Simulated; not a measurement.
# Cu2S4Se8, a composed functional: a self-consistent calculation at fixed positions

Program: an electronic-structure code (development build), plane waves with its own PAW datasets. The cell is a known structure type with other elements put in, at an estimated volume. It was generated, and needn't be a real material.

## Input

Lengths are in Å, energies in eV and positions fractional. Keys for the starting density, mixing and convergence are left out.

```yaml
crystal:
  lattice:
    - [0.0, 5.17501, 5.17501]
    - [5.17501, 0.0, 5.17501]
    - [5.17501, 5.17501, 0.0]
  atoms:
    - { symbol: Cu, position: [0.125, 0.125, 0.125] }
    - { symbol: Cu, position: [0.875, 0.875, 0.875] }
    - { symbol: S, position: [0.5, 0.5, 0.5] }
    - { symbol: S, position: [0.0, 0.5, 0.5] }
    - { symbol: S, position: [0.5, 0.5, 0.0] }
    - { symbol: S, position: [0.5, 0.0, 0.5] }
    - { symbol: Se, position: [0.258, 0.258, 0.258] }
    - { symbol: Se, position: [0.274, 0.742, 0.742] }
    - { symbol: Se, position: [0.258, 0.258, 0.726] }
    - { symbol: Se, position: [0.742, 0.274, 0.742] }
    - { symbol: Se, position: [0.726, 0.258, 0.258] }
    - { symbol: Se, position: [0.742, 0.742, 0.742] }
    - { symbol: Se, position: [0.258, 0.726, 0.258] }
    - { symbol: Se, position: [0.742, 0.742, 0.274] }
kpoints:
  mp_grid: { grid: [3, 3, 3], shift: [0.0, 0.0, 0.0] }
magnetization:
  spin_polarized: false
scf:
  occupations: { method: fermi_dirac }
  lower_state_search: "off"
hamiltonian:
  pseudopotentials: { kind: paw }
  xc: { exchange: { rpw86: 0.69, slater: 0.31 }, correlation: pbe }
basis:
  ecutwfc: 420
```

## Result

- Free energy: -60437.7599 eV per cell, -4316.9829 eV per atom (its zero depends on the PAW datasets)
- Energy extrapolated to zero smearing: -60437.6493 eV per cell
- Valence electrons: 190
- k-points at the start of the run: 4
- Spin: not polarised

Electrons near each atom are the smooth valence density's integral over a sphere (radii in Å: Cu 1.40, S 1.32, Se 1.40). The spheres may overlap, only waves up to 11 Å⁻¹ are summed, and the values aren't ionic charges.

| Atom | Electrons |
|---|---|
| Cu 1 | 18.71 |
| Cu 2 | 18.71 |
| S 3 | 5.32 |
| S 4 | 5.32 |
| S 5 | 5.32 |
| S 6 | 5.32 |
| Se 7 | 15.02 |
| Se 8 | 15.02 |
| Se 9 | 15.02 |
| Se 10 | 15.02 |
| Se 11 | 15.02 |
| Se 12 | 15.02 |
| Se 13 | 15.02 |
| Se 14 | 15.02 |

Long-wave Fourier components of the smooth valence density, as its integral over the cell times exp(-iG·r), in electrons:

| h k l | d, Å | Re | Im |
|---|---|---|---|
| 0 0 1 | 5.976 | 6.81 | 0.00 |
| 0 1 0 | 5.976 | 6.81 | 0.00 |
| 1 0 0 | 5.976 | 6.81 | 0.00 |
| 1 1 1 | 5.976 | -6.81 | 0.00 |
| 0 1 -1 | 3.659 | 32.4 | 0.00 |
| 1 0 -1 | 3.659 | 32.4 | 0.00 |
| 1 1 2 | 3.659 | -32.4 | 0.00 |
| 1 2 1 | 3.659 | -32.4 | 0.00 |
| 1 -1 0 | 3.659 | 32.4 | 0.00 |
| 2 1 1 | 3.659 | -32.4 | 0.00 |
| 0 1 2 | 3.121 | -24.0 | 0.00 |
| 0 2 1 | 3.121 | -24.0 | 0.00 |
| 1 0 2 | 3.121 | -24.0 | 0.00 |
| 1 1 -1 | 3.121 | 24.0 | 0.00 |

This state isn't known to be the ground state.
